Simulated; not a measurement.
# Rh3LaB2, PBE: a self-consistent calculation at fixed positions

Program: an electronic-structure code (development build), plane waves with its own PAW datasets. The cell is strained, with displaced atoms. It was generated, and needn't be a real material.

## Input

Lengths are in Å, energies in eV and positions fractional. Keys for the starting density, mixing and convergence are left out.

```yaml
crystal:
  lattice:
    - [5.522176, 0.031623, -0.046844]
    - [-2.733702, 4.815968, 0.01187]
    - [-0.026835, -0.007641, 3.15391]
  atoms:
    - { symbol: Rh, position: [0.499159, 0.992673, 0.464871] }
    - { symbol: Rh, position: [0.516774, 0.518907, 0.48083] }
    - { symbol: Rh, position: [0.016051, 0.483034, 0.48869] }
    - { symbol: La, position: [0.992504, 0.969159, 0.983663] }
    - { symbol: B, position: [0.323782, 0.667599, 0.984473] }
    - { symbol: B, position: [0.682259, 0.338439, 0.01073] }
kpoints:
  mp_grid: { grid: [4, 4, 6], shift: [0.0, 0.0, 0.5] }
magnetization:
  spin_polarized: false
scf:
  occupations: { method: fermi_dirac }
  lower_state_search: "off"
hamiltonian:
  pseudopotentials: { kind: paw }
  xc: pbe
basis:
  ecutwfc: 420
```

## Result

- Free energy: -25774.3342 eV per cell, -4295.7224 eV per atom (its zero depends on the PAW datasets)
- Energy extrapolated to zero smearing: -25774.2856 eV per cell
- Valence electrons: 68
- k-points at the start of the run: 48
- Spin: not polarised

Electrons near each atom are the smooth valence density's integral over a sphere (radii in Å: Rh 1.40, La 1.40, B 1.15). The spheres may overlap, only waves up to 11 Å⁻¹ are summed, and the values aren't ionic charges.

| Atom | Electrons |
|---|---|
| Rh 1 | 16.51 |
| Rh 2 | 16.50 |
| Rh 3 | 16.59 |
| La 4 | 8.35 |
| B 5 | 2.98 |
| B 6 | 2.82 |

Long-wave Fourier components of the smooth valence density, as its integral over the cell times exp(-iG·r), in electrons:

| h k l | d, Å | Re | Im |
|---|---|---|---|
| 0 1 0 | 4.832 | -9.12 | 2.27 |
| 1 0 0 | 4.817 | -8.80 | 0.37 |
| 1 -1 0 | 4.771 | -9.10 | 2.60 |
| 0 0 1 | 3.154 | -25.8 | -4.11 |
| 1 1 0 | 2.796 | -4.70 | -2.05 |
| 1 -2 0 | 2.769 | -4.92 | -4.60 |
| 2 -1 0 | 2.761 | -3.90 | 3.24 |
| 1 0 -1 | 2.659 | 11.3 | -2.73 |
| 0 1 -1 | 2.647 | 11.6 | 0.06 |
| 1 -1 -1 | 2.646 | 10.9 | -4.83 |
| 0 1 1 | 2.635 | 11.4 | 0.09 |
| 1 0 1 | 2.618 | 11.5 | 3.01 |
| 1 -1 1 | 2.616 | 11.0 | -0.98 |
| 0 2 0 | 2.416 | 26.8 | 1.54 |

This state isn't known to be the ground state.
